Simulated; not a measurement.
# K2NaBr6Mo, PBE: a self-consistent calculation at fixed positions

Program: an electronic-structure code (development build), plane waves with its own PAW datasets. The cell is a known structure type with other elements put in, then strained and with its atoms displaced. It was generated, and needn't be a real material.

## Input

Lengths are in Å, energies in eV and positions fractional. Keys for the starting density, mixing and convergence are left out.

```yaml
crystal:
  lattice:
    - [-0.004646, 5.1046, 5.091056]
    - [5.117027, -0.00253, 5.088939]
    - [5.106234, 5.09169, 0.008263]
  atoms:
    - { symbol: K, position: [0.218004, 0.253305, 0.246027] }
    - { symbol: K, position: [0.74135, 0.749689, 0.745904] }
    - { symbol: Na, position: [0.506615, 0.492051, 0.489542] }
    - { symbol: Br, position: [0.768493, 0.258228, 0.245873] }
    - { symbol: Br, position: [0.223984, 0.799656, 0.226557] }
    - { symbol: Br, position: [0.234832, 0.766535, 0.78583] }
    - { symbol: Br, position: [0.738918, 0.249583, 0.750844] }
    - { symbol: Br, position: [0.213167, 0.235117, 0.740771] }
    - { symbol: Br, position: [0.821291, 0.730088, 0.199553] }
    - { symbol: Mo, position: [0.994252, 0.996505, 0.998899] }
kpoints:
  mp_grid: { grid: [3, 3, 3], shift: [0.0, 0.0, 0.5] }
magnetization:
  spin_polarized: false
scf:
  occupations: { method: fermi_dirac }
  lower_state_search: "off"
hamiltonian:
  pseudopotentials: { kind: paw }
  xc: pbe
basis:
  ecutwfc: 420
```

## Result

- Free energy: -26225.3985 eV per cell, -2622.5398 eV per atom (its zero depends on the PAW datasets)
- Energy extrapolated to zero smearing: -26225.2521 eV per cell
- Valence electrons: 83
- k-points at the start of the run: 14
- Spin: not polarised

Electrons near each atom are the smooth valence density's integral over a sphere (radii in Å: K 1.40, Na 1.40, Br 1.40, Mo 1.40). The spheres may overlap, only waves up to 11 Å⁻¹ are summed, and the values aren't ionic charges.

| Atom | Electrons |
|---|---|
| K 1 | 7.82 |
| K 2 | 7.80 |
| Na 3 | 8.52 |
| Br 4 | 6.20 |
| Br 5 | 6.29 |
| Br 6 | 6.36 |
| Br 7 | 6.20 |
| Br 8 | 6.30 |
| Br 9 | 6.37 |
| Mo 10 | 13.23 |

Long-wave Fourier components of the smooth valence density, as its integral over the cell times exp(-iG·r), in electrons:

| h k l | d, Å | Re | Im |
|---|---|---|---|
| 1 0 0 | 5.896 | 10.2 | 0.58 |
| 0 1 0 | 5.893 | 5.34 | -0.56 |
| 1 1 1 | 5.889 | 5.00 | 0.30 |
| 0 0 1 | 5.876 | 7.34 | -0.26 |
| 0 1 1 | 5.114 | 14.9 | 4.99 |
| 1 0 1 | 5.099 | 15.4 | -3.75 |
| 1 1 0 | 5.086 | 15.8 | -2.27 |
| 1 -1 0 | 3.616 | 19.7 | -3.06 |
| 1 2 1 | 3.608 | 20.4 | 2.17 |
| 1 1 2 | 3.606 | 19.7 | 7.75 |
| 2 1 1 | 3.605 | 20.5 | 1.06 |
| 1 0 -1 | 3.604 | 21.2 | 2.35 |
| 0 1 -1 | 3.597 | 20.5 | 2.07 |
| 0 2 1 | 3.084 | 1.07 | -1.12 |

This state isn't known to be the ground state.
